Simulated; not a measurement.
# Cd3Au3La2Sm, PBE: a self-consistent calculation at fixed positions

Program: an electronic-structure code (development build), plane waves with its own PAW datasets. The cell is a crystal's, with a point defect. It was generated, and needn't be a real material.

## Input

Lengths are in Å, energies in eV and positions fractional. Keys for the starting density, mixing and convergence are left out.

```yaml
crystal:
  lattice:
    - [3.920872, 6.806681, -0.009393]
    - [-3.995336, 6.849673, 0.014424]
    - [-0.012599, 0.001537, 4.171192]
  atoms:
    - { symbol: Cd, position: [0.736852, 0.254876, 0.481677] }
    - { symbol: Cd, position: [0.244077, 0.998003, 0.492303] }
    - { symbol: Cd, position: [0.009494, 0.742118, 0.491883] }
    - { symbol: Au, position: [0.022911, 0.978575, 0.995928] }
    - { symbol: La, position: [0.41108, 0.600196, 0.94575] }
    - { symbol: La, position: [0.588529, 0.998871, 0.986034] }
    - { symbol: Sm, position: [0.98483, 0.434593, 0.041511] }
    - { symbol: Au, position: [0.67157, 0.673616, 0.533998] }
    - { symbol: Au, position: [0.334438, 0.329519, 0.495404] }
kpoints:
  mp_grid: { grid: [3, 3, 4], shift: [0.5, 0.5, 0.0] }
magnetization:
  spin_polarized: false
scf:
  occupations: { method: fermi_dirac, width: 0.0262 }
  lower_state_search: "off"
hamiltonian:
  pseudopotentials: { kind: paw }
  xc: pbe
basis:
  ecutwfc: 420
```

## Result

- Free energy: -84956.7938 eV per cell, -9439.6438 eV per atom (its zero depends on the PAW datasets)
- Energy extrapolated to zero smearing: -84956.7659 eV per cell
- Valence electrons: 155
- k-points at the start of the run: 19
- Spin: not polarised

Electrons near each atom are the smooth valence density's integral over a sphere (radii in Å: Cd 1.40, Au 1.40, La 1.40, Sm 1.40). The spheres may overlap, only waves up to 11 Å⁻¹ are summed, and the values aren't ionic charges.

| Atom | Electrons |
|---|---|
| Cd 1 | 18.75 |
| Cd 2 | 18.81 |
| Cd 3 | 18.82 |
| Au 4 | 17.89 |
| La 5 | 8.22 |
| La 6 | 8.19 |
| Sm 7 | 13.65 |
| Au 8 | 17.93 |
| Au 9 | 17.87 |

Long-wave Fourier components of the smooth valence density, as its integral over the cell times exp(-iG·r), in electrons:

| h k l | d, Å | Re | Im |
|---|---|---|---|
| 0 1 0 | 6.881 | 6.74 | 2.41 |
| 1 1 0 | 6.828 | 7.26 | -1.40 |
| 1 0 0 | 6.816 | 16.6 | -2.00 |
| 0 0 1 | 4.171 | -39.5 | -0.61 |
| 1 2 0 | 3.965 | 25.3 | -15.9 |
| 1 -1 0 | 3.958 | 12.2 | -25.4 |
| 2 1 0 | 3.928 | 14.4 | 12.3 |
| 0 1 1 | 3.576 | -1.57 | 0.75 |
| 1 0 -1 | 3.566 | 14.2 | 6.07 |
| 1 1 1 | 3.561 | 5.44 | -3.15 |
| 1 1 -1 | 3.558 | 2.51 | -4.72 |
| 0 1 -1 | 3.558 | 10.3 | 0.72 |
| 1 0 1 | 3.550 | 12.3 | -5.72 |
| 0 2 0 | 3.441 | -3.48 | 6.13 |

This state isn't known to be the ground state.
